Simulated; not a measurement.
# ScZr7O16, r2SCAN: a self-consistent calculation at fixed positions

Program: an electronic-structure code (development build), plane waves with its own PAW datasets. The cell is a crystal's, with a point defect. It was generated, and needn't be a real material.

## Input

Lengths are in Å, energies in eV and positions fractional. Keys for the starting density, mixing and convergence are left out.

```yaml
crystal:
  lattice:
    - [0.0, 5.12068336, 5.12068336]
    - [5.12068336, 0.0, 5.12068336]
    - [5.12068336, 5.12068336, 0.0]
  atoms:
    - { symbol: Sc, position: [0.0, 0.0, 0.0] }
    - { symbol: Zr, position: [0.0, 0.0, 0.5] }
    - { symbol: Zr, position: [0.0, 0.5, 0.0] }
    - { symbol: Zr, position: [0.0, 0.5, 0.5] }
    - { symbol: Zr, position: [0.5, 0.0, 0.0] }
    - { symbol: Zr, position: [0.5, 0.0, 0.5] }
    - { symbol: Zr, position: [0.5, 0.5, 0.0] }
    - { symbol: Zr, position: [0.5, 0.5, 0.5] }
    - { symbol: O, position: [0.130204454, 0.130204454, 0.130204454], spin: 0.125 }
    - { symbol: O, position: [0.130204454, 0.130204454, 0.609386639], spin: 0.125 }
    - { symbol: O, position: [0.130204454, 0.609386639, 0.130204454], spin: 0.125 }
    - { symbol: O, position: [0.125, 0.625, 0.625] }
    - { symbol: O, position: [0.609386639, 0.130204454, 0.130204454], spin: 0.125 }
    - { symbol: O, position: [0.625, 0.125, 0.625] }
    - { symbol: O, position: [0.625, 0.625, 0.125] }
    - { symbol: O, position: [0.625, 0.625, 0.625] }
    - { symbol: O, position: [0.375, 0.375, 0.375] }
    - { symbol: O, position: [0.375, 0.375, 0.875] }
    - { symbol: O, position: [0.375, 0.875, 0.375] }
    - { symbol: O, position: [0.390613361, 0.869795546, 0.869795546], spin: 0.125 }
    - { symbol: O, position: [0.875, 0.375, 0.375] }
    - { symbol: O, position: [0.869795546, 0.390613361, 0.869795546], spin: 0.125 }
    - { symbol: O, position: [0.869795546, 0.869795546, 0.390613361], spin: 0.125 }
    - { symbol: O, position: [0.869795546, 0.869795546, 0.869795546], spin: 0.125 }
kpoints:
  mp_grid: { grid: [3, 3, 3], shift: [0.0, 0.0, 0.0] }
magnetization:
  spin_polarized: true
scf:
  occupations: { method: fermi_dirac }
hamiltonian:
  pseudopotentials: { kind: paw }
  xc: r2scan
basis:
  ecutwfc: 500
```

## Result

- Free energy: -40647.1267 eV per cell, -1693.6303 eV per atom (its zero depends on the PAW datasets)
- Energy extrapolated to zero smearing: -40647.0461 eV per cell
- Valence electrons: 191
- k-points at the start of the run: 4
- Spin: collinear, with every site's spin moment under 0.01 μB

Electrons near each atom are the smooth valence density's integral over a sphere (radii in Å: Sc 1.40, Zr 1.40, O 0.95). The spheres may overlap, only waves up to 11 Å⁻¹ are summed, and the values aren't ionic charges.

| Atom | Electrons |
|---|---|
| Sc 1 | 9.44 |
| Zr 2 | 10.11 |
| Zr 3 | 10.11 |
| Zr 4 | 10.11 |
| Zr 5 | 10.11 |
| Zr 6 | 10.11 |
| Zr 7 | 10.11 |
| Zr 8 | 10.06 |
| O 9 | 5.79 |
| O 10 | 5.79 |
| O 11 | 5.79 |
| O 12 | 5.81 |
| O 13 | 5.79 |
| O 14 | 5.81 |
| O 15 | 5.81 |
| O 16 | 5.81 |
| O 17 | 5.81 |
| O 18 | 5.81 |
| O 19 | 5.81 |
| O 20 | 5.79 |
| O 21 | 5.81 |
| O 22 | 5.79 |
| O 23 | 5.79 |
| O 24 | 5.79 |

Long-wave Fourier components of the smooth valence density, as its integral over the cell times exp(-iG·r), in electrons:

| h k l | d, Å | Re | Im |
|---|---|---|---|
| 0 0 1 | 5.913 | -1.95 | 0.00 |
| 0 1 0 | 5.913 | -1.95 | 0.00 |
| 1 0 0 | 5.913 | -1.95 | 0.00 |
| 1 1 1 | 5.913 | -1.95 | 0.00 |
| 0 1 1 | 5.121 | -3.19 | 0.00 |
| 1 0 1 | 5.121 | -3.19 | 0.00 |
| 1 1 0 | 5.121 | -3.19 | 0.00 |
| 0 1 -1 | 3.621 | 0.36 | 0.00 |
| 1 0 -1 | 3.621 | 0.36 | 0.00 |
| 1 1 2 | 3.621 | 0.36 | 0.00 |
| 1 2 1 | 3.621 | 0.36 | 0.00 |
| 1 -1 0 | 3.621 | 0.36 | 0.00 |
| 2 1 1 | 3.621 | 0.36 | 0.00 |
| 0 1 2 | 3.088 | 0.08 | 0.00 |

This state isn't known to be the ground state.
